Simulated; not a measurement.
# Sb2NdNi2, r2SCAN: a self-consistent calculation at fixed positions

Program: an electronic-structure code (development build), plane waves with its own PAW datasets. The cell matches entry 1538980 of the Crystallography Open Database, at 1.019 times its volume per atom.

## Input

Lengths are in Å, energies in eV and positions fractional. Keys for the starting density, mixing and convergence are left out.

```yaml
crystal:
  lattice:
    - [-2.16110945, 2.16110945, 4.98388571]
    - [2.16110945, -2.16110945, 4.98388571]
    - [2.16110945, 2.16110945, -4.98388571]
  atoms:
    - { symbol: Sb, position: [0.375, 0.375, 0.0] }
    - { symbol: Sb, position: [0.625, 0.625, 0.0] }
    - { symbol: Nd, position: [0.0, 0.0, 0.0] }
    - { symbol: Ni, position: [0.75, 0.25, 0.5] }
    - { symbol: Ni, position: [0.25, 0.75, 0.5] }
kpoints:
  mp_grid: { grid: [5, 5, 6], shift: [0.0, 0.0, 0.5] }
magnetization:
  spin_polarized: false
scf:
  occupations: { method: fermi_dirac, width: 0.0254 }
  lower_state_search: standard
hamiltonian:
  pseudopotentials: { kind: paw }
  xc: r2scan
basis:
  ecutwfc: 500
```

## Result

- Free energy: -32033.5596 eV per cell, -6406.7119 eV per atom (its zero depends on the PAW datasets)
- Energy extrapolated to zero smearing: -32033.5428 eV per cell
- Valence electrons: 80
- k-points at the start of the run: 45
- Spin: not polarised

Electrons near each atom are the smooth valence density's integral over a sphere (radii in Å: Sb 1.40, Nd 1.40, Ni 1.38). The spheres may overlap, only waves up to 11 Å⁻¹ are summed, and the values aren't ionic charges.

| Atom | Electrons |
|---|---|
| Sb 1 | 13.59 |
| Sb 2 | 13.59 |
| Nd 3 | 11.59 |
| Ni 4 | 17.91 |
| Ni 5 | 17.91 |

Long-wave Fourier components of the smooth valence density, as its integral over the cell times exp(-iG·r), in electrons:

| h k l | d, Å | Re | Im |
|---|---|---|---|
| 1 1 -1 | 4.984 | -22.1 | 0.00 |
| 0 1 0 | 3.966 | -6.55 | 0.00 |
| 0 1 -1 | 3.966 | -6.55 | 0.00 |
| 1 0 0 | 3.966 | -6.55 | 0.00 |
| 1 0 -1 | 3.966 | -6.55 | 0.00 |
| 0 0 1 | 3.056 | -2.96 | 0.00 |
| 1 -1 0 | 3.056 | -2.95 | 0.00 |
| 1 2 -2 | 2.634 | 16.6 | 0.00 |
| 1 2 -1 | 2.634 | 16.6 | 0.00 |
| 2 1 -2 | 2.634 | 16.6 | 0.00 |
| 2 1 -1 | 2.634 | 16.6 | 0.00 |
| 0 2 -1 | 2.605 | 30.7 | 0.00 |
| 1 1 0 | 2.605 | 30.7 | 0.00 |
| 1 1 -2 | 2.605 | 30.7 | 0.00 |

This state isn't known to be the ground state.
